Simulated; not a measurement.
# MnC4O4, a composed functional: a self-consistent calculation at fixed positions

Program: an electronic-structure code (development build), plane waves with its own PAW datasets. The system is an isolated atom, molecule or cluster in a periodic box.

## Input

Lengths are in Å, energies in eV and positions fractional. Keys for the starting density, mixing and convergence are left out.

```yaml
crystal:
  lattice:
    - [12.299237, 0.0, 0.0]
    - [0.0, 12.299237, 0.0]
    - [0.0, 0.0, 12.299237]
  atoms:
    - { symbol: Mn, position: [0.5, 0.5, 0.5] }
    - { symbol: C, position: [0.595806246, 0.595806246, 0.595806246] }
    - { symbol: O, position: [0.649789497, 0.649789497, 0.649789497] }
    - { symbol: C, position: [0.595806246, 0.404193754, 0.404193754] }
    - { symbol: O, position: [0.649789497, 0.350210503, 0.350210503] }
    - { symbol: C, position: [0.404193754, 0.595806246, 0.404193754] }
    - { symbol: O, position: [0.350210503, 0.649789497, 0.350210503] }
    - { symbol: C, position: [0.404193754, 0.404193754, 0.595806246] }
    - { symbol: O, position: [0.350210503, 0.350210503, 0.649789497] }
kpoints:
  mp_grid: { grid: [1, 1, 1], shift: [0.0, 0.0, 0.0] }
magnetization:
  spin_polarized: false
scf:
  occupations: { method: gaussian, width: 0.038 }
  lower_state_search: "off"
hamiltonian:
  pseudopotentials: { kind: paw }
  xc: { exchange: rpbe, correlation: pbe }
basis:
  ecutwfc: 420
```

## Result

- Free energy: -7183.4458 eV per cell, -798.1606 eV per atom (its zero depends on the PAW datasets)
- Energy extrapolated to zero smearing: -7183.4136 eV per cell
- Valence electrons: 55
- k-points at the start of the run: 1
- Spin: not polarised

Electrons near each atom are the smooth valence density's integral over a sphere (radii in Å: Mn 1.40, C 1.06, O 0.95). The spheres may overlap, only waves up to 11 Å⁻¹ are summed, and the values aren't ionic charges.

| Atom | Electrons |
|---|---|
| Mn 1 | 14.76 |
| C 2 | 4.77 |
| O 3 | 5.97 |
| C 4 | 4.77 |
| O 5 | 5.97 |
| C 6 | 4.77 |
| O 7 | 5.97 |
| C 8 | 4.77 |
| O 9 | 5.97 |

Long-wave Fourier components of the smooth valence density, as its integral over the cell times exp(-iG·r), in electrons:

| h k l | d, Å | Re | Im |
|---|---|---|---|
| 0 0 1 | 12.299 | -41.1 | 0.00 |
| 0 1 0 | 12.299 | -41.1 | 0.00 |
| 1 0 0 | 12.299 | -41.1 | 0.00 |
| 0 1 1 | 8.697 | 32.2 | 0.00 |
| 0 1 -1 | 8.697 | 32.2 | 0.00 |
| 1 0 1 | 8.697 | 32.2 | 0.00 |
| 1 0 -1 | 8.697 | 32.2 | 0.00 |
| 1 1 0 | 8.697 | 32.2 | 0.00 |
| 1 -1 0 | 8.697 | 32.2 | 0.00 |
| 1 1 1 | 7.101 | -26.4 | -14.6 |
| 1 1 -1 | 7.101 | -26.4 | 14.6 |
| 1 -1 1 | 7.101 | -26.4 | 14.6 |
| 1 -1 -1 | 7.101 | -26.4 | -14.6 |
| 0 0 2 | 6.150 | 11.6 | 0.00 |

This state isn't known to be the ground state.
